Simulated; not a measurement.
# Sb2Te2I2, PBE: a self-consistent calculation at fixed positions

Program: an electronic-structure code (development build), plane waves with its own PAW datasets. The cell matches entry 1008205 of the Crystallography Open Database, at 1.033 times its volume per atom.

## Input

Lengths are in Å, energies in eV and positions fractional. Keys for the starting density, mixing and convergence are left out.

```yaml
crystal:
  lattice:
    - [7.653095, 0.0, 0.0]
    - [0.413611, 6.030578, 3.974595]
    - [-1.191093, -1.026869, 3.974595]
  atoms:
    - { symbol: Sb, position: [0.75337, 0.51507, 0.61913] }
    - { symbol: Sb, position: [0.24663, 0.48493, 0.38087] }
    - { symbol: Te, position: [0.09445, 0.25352, 0.92048] }
    - { symbol: Te, position: [0.90555, 0.74648, 0.07952] }
    - { symbol: I, position: [0.63647, 0.20036, 0.21804] }
    - { symbol: I, position: [0.36353, 0.79964, 0.78196] }
kpoints:
  mp_grid: { grid: [3, 3, 5], shift: [0.0, 0.5, 0.0] }
magnetization:
  spin_polarized: false
scf:
  occupations: { method: fermi_dirac }
  lower_state_search: "off"
hamiltonian:
  pseudopotentials: { kind: paw }
  xc: pbe
basis:
  ecutwfc: 420
```

## Result

- Free energy: -41956.0600 eV per cell, -6992.6767 eV per atom (its zero depends on the PAW datasets)
- Energy extrapolated to zero smearing: -41956.0591 eV per cell
- Valence electrons: 96
- k-points at the start of the run: 23
- Spin: not polarised

Electrons near each atom are the smooth valence density's integral over a sphere (radii in Å: Sb 1.40, Te 1.40, I 1.40). The spheres may overlap, only waves up to 11 Å⁻¹ are summed, and the values aren't ionic charges.

| Atom | Electrons |
|---|---|
| Sb 1 | 12.89 |
| Sb 2 | 12.89 |
| Te 3 | 14.05 |
| Te 4 | 14.05 |
| I 5 | 15.04 |
| I 6 | 15.04 |

Long-wave Fourier components of the smooth valence density, as the integral over the cell of the density times exp(-iG·r), in electrons:

| h k l | d, Å | Re | Im |
|---|---|---|---|
| 1 0 0 | 7.265 | 4.22 | 0.00 |
| 0 1 0 | 6.833 | -17.5 | 0.00 |
| 1 1 0 | 5.403 | -3.30 | 0.00 |
| 1 -1 0 | 4.638 | -9.53 | 0.00 |
| 1 0 -1 | 3.975 | 3.13 | 0.00 |
| 0 1 1 | 3.975 | 3.13 | 0.00 |
| 0 0 1 | 3.884 | 9.32 | 0.00 |
| 1 -1 -1 | 3.881 | 9.31 | 0.00 |
| 2 0 0 | 3.632 | -15.3 | 0.00 |
| 2 1 0 | 3.430 | -22.5 | 0.00 |
| 0 2 0 | 3.417 | -19.9 | 0.00 |
| 1 2 0 | 3.290 | 9.08 | 0.00 |
| 1 1 1 | 3.193 | 31.8 | 0.00 |
| 2 0 -1 | 3.192 | 31.8 | 0.00 |

This state isn't known to be the ground state.
